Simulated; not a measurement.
# F6RbAgCs2, a composed functional: a self-consistent calculation at fixed positions

Program: an electronic-structure code (development build), plane waves with its own PAW datasets. The cell is a known structure type with other elements put in, at an estimated volume. It was generated, and needn't be a real material.

## Input

Lengths are in Å, energies in eV and positions fractional. Keys for the starting density, mixing and convergence are left out.

```yaml
crystal:
  lattice:
    - [0.0, 4.617375, 4.617375]
    - [4.617375, 0.0, 4.617375]
    - [4.617375, 4.617375, 0.0]
  atoms:
    - { symbol: F, position: [0.77, 0.23, 0.23] }
    - { symbol: F, position: [0.23, 0.77, 0.23] }
    - { symbol: F, position: [0.23, 0.77, 0.77] }
    - { symbol: F, position: [0.77, 0.23, 0.77] }
    - { symbol: F, position: [0.23, 0.23, 0.77] }
    - { symbol: F, position: [0.77, 0.77, 0.23] }
    - { symbol: Rb, position: [0.5, 0.5, 0.5] }
    - { symbol: Ag, position: [0.0, 0.0, 0.0] }
    - { symbol: Cs, position: [0.25, 0.25, 0.25] }
    - { symbol: Cs, position: [0.75, 0.75, 0.75] }
kpoints:
  mp_grid: { grid: [2, 2, 2], shift: [0, 0, 0] }
magnetization:
  spin_polarized: false
scf:
  occupations: { method: fermi_dirac }
hamiltonian:
  pseudopotentials: { kind: paw }
  xc:
    exchange: pbe
    correlation: pbe
    exx: [{ coeff: 0.351, omega: 0.931 }, { coeff: 0.085 }]
basis:
  ecutwfc: 420
```

## Result

The hybrid ran on the mesh above. Its free energy and density were then corrected to a 4×4×4 mesh, by adding the change that a PBE run showed between the two meshes.

- Free energy: -27068.0884 eV per cell, -2706.8088 eV per atom (its zero depends on the PAW datasets)
- Valence electrons: 88
- k-points at the start of the run: 3
- Spin: not polarised

Electrons near each atom are the smooth valence density's integral over a sphere (radii in Å: F 0.96, Rb 1.40, Ag 1.40, Cs 1.40). The spheres may overlap, only waves up to 11 Å⁻¹ are summed, and the values aren't ionic charges.

| Atom | Electrons |
|---|---|
| F 1 | 6.69 |
| F 2 | 6.69 |
| F 3 | 6.69 |
| F 4 | 6.69 |
| F 5 | 6.69 |
| F 6 | 6.69 |
| Rb 7 | 7.59 |
| Ag 8 | 18.01 |
| Cs 9 | 6.69 |
| Cs 10 | 6.69 |

Long-wave Fourier components of the smooth valence density, as its integral over the cell times exp(-iG·r), in electrons:

| h k l | d, Å | Re | Im |
|---|---|---|---|
| 0 0 1 | 5.332 | 14.4 | 0.00 |
| 0 1 0 | 5.332 | 14.4 | 0.00 |
| 1 0 0 | 5.332 | 14.4 | 0.00 |
| 1 1 1 | 5.332 | 14.4 | 0.00 |
| 0 1 1 | 4.617 | 24.2 | 0.00 |
| 1 0 1 | 4.617 | 24.2 | 0.00 |
| 1 1 0 | 4.617 | 24.2 | 0.00 |
| 0 1 -1 | 3.265 | 14.0 | 0.00 |
| 1 0 -1 | 3.265 | 14.0 | 0.00 |
| 1 1 2 | 3.265 | 14.0 | 0.00 |
| 1 -1 0 | 3.265 | 14.0 | 0.00 |
| 1 2 1 | 3.265 | 14.0 | 0.00 |
| 2 1 1 | 3.265 | 14.0 | 0.00 |
| 0 1 2 | 2.784 | 6.74 | 0.00 |

This state isn't known to be the ground state.
